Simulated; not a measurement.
# P4Ir8, r2SCAN: a self-consistent calculation at fixed positions

Program: an electronic-structure code (development build), plane waves with its own PAW datasets. The cell is a known structure type with other elements put in, then strained and with its atoms displaced. It was generated, and needn't be a real material.

## Input

Lengths are in Å, energies in eV and positions fractional. Keys for the starting density, mixing and convergence are left out.

```yaml
crystal:
  lattice:
    - [7.21051, 0.006312, -0.153294]
    - [0.005402, 5.874118, -0.06741]
    - [-0.085783, -0.044076, 3.905811]
  atoms:
    - { symbol: P, position: [0.121456, 0.245836, 0.223688] }
    - { symbol: P, position: [0.894636, 0.709013, 0.769272] }
    - { symbol: P, position: [0.629226, 0.239813, 0.750863] }
    - { symbol: P, position: [0.408308, 0.749745, 0.244137] }
    - { symbol: Ir, position: [0.062428, 0.860821, 0.239918] }
    - { symbol: Ir, position: [0.953737, 0.164985, 0.732435] }
    - { symbol: Ir, position: [0.540905, 0.663, 0.714855] }
    - { symbol: Ir, position: [0.428144, 0.354863, 0.240824] }
    - { symbol: Ir, position: [0.835122, 0.499185, 0.231485] }
    - { symbol: Ir, position: [0.160936, 0.494631, 0.754167] }
    - { symbol: Ir, position: [0.353419, 0.020044, 0.800337] }
    - { symbol: Ir, position: [0.651911, 0.958188, 0.271473] }
kpoints:
  mp_grid: { grid: [3, 3, 5], shift: [0.5, 0.5, 0.0] }
magnetization:
  spin_polarized: false
scf:
  occupations: { method: methfessel_paxton, width: 0.0451 }
  lower_state_search: "off"
hamiltonian:
  pseudopotentials: { kind: paw }
  xc: r2scan
basis:
  ecutwfc: 500
```

## Result

- Free energy: -98625.1627 eV per cell, -8218.7636 eV per atom (its zero depends on the PAW datasets)
- Energy extrapolated to zero smearing: -98625.1625 eV per cell
- Valence electrons: 156
- k-points at the start of the run: 23
- Spin: not polarised

Electrons near each atom are the smooth valence density's integral over a sphere (radii in Å: P 1.39, Ir 1.40). The spheres may overlap, only waves up to 11 Å⁻¹ are summed, and the values aren't ionic charges.

| Atom | Electrons |
|---|---|
| P 1 | 5.72 |
| P 2 | 5.45 |
| P 3 | 5.14 |
| P 4 | 6.18 |
| Ir 5 | 16.31 |
| Ir 6 | 16.45 |
| Ir 7 | 16.64 |
| Ir 8 | 16.43 |
| Ir 9 | 16.22 |
| Ir 10 | 16.33 |
| Ir 11 | 16.26 |
| Ir 12 | 16.32 |

Long-wave Fourier components of the smooth valence density, as its integral over the cell times exp(-iG·r), in electrons:

| h k l | d, Å | Re | Im |
|---|---|---|---|
| 1 0 0 | 7.205 | -2.02 | -3.35 |
| 0 1 0 | 5.873 | -0.94 | 0.87 |
| 1 1 0 | 4.555 | -6.48 | -4.82 |
| 1 -1 0 | 4.550 | 3.19 | 4.59 |
| 0 0 1 | 3.902 | 2.26 | -0.77 |
| 2 0 0 | 3.603 | 19.3 | 1.30 |
| 1 0 -1 | 3.495 | -14.5 | -5.49 |
| 1 0 1 | 3.371 | 16.9 | -4.15 |
| 0 1 -1 | 3.285 | -3.48 | -0.84 |
| 0 1 1 | 3.217 | 5.48 | -2.81 |
| 2 1 0 | 3.072 | 21.3 | -2.42 |
| 2 -1 0 | 3.070 | -13.7 | -5.74 |
| 1 1 -1 | 3.031 | -24.8 | 0.10 |
| 1 -1 -1 | 2.976 | 21.8 | -3.44 |

This state isn't known to be the ground state.
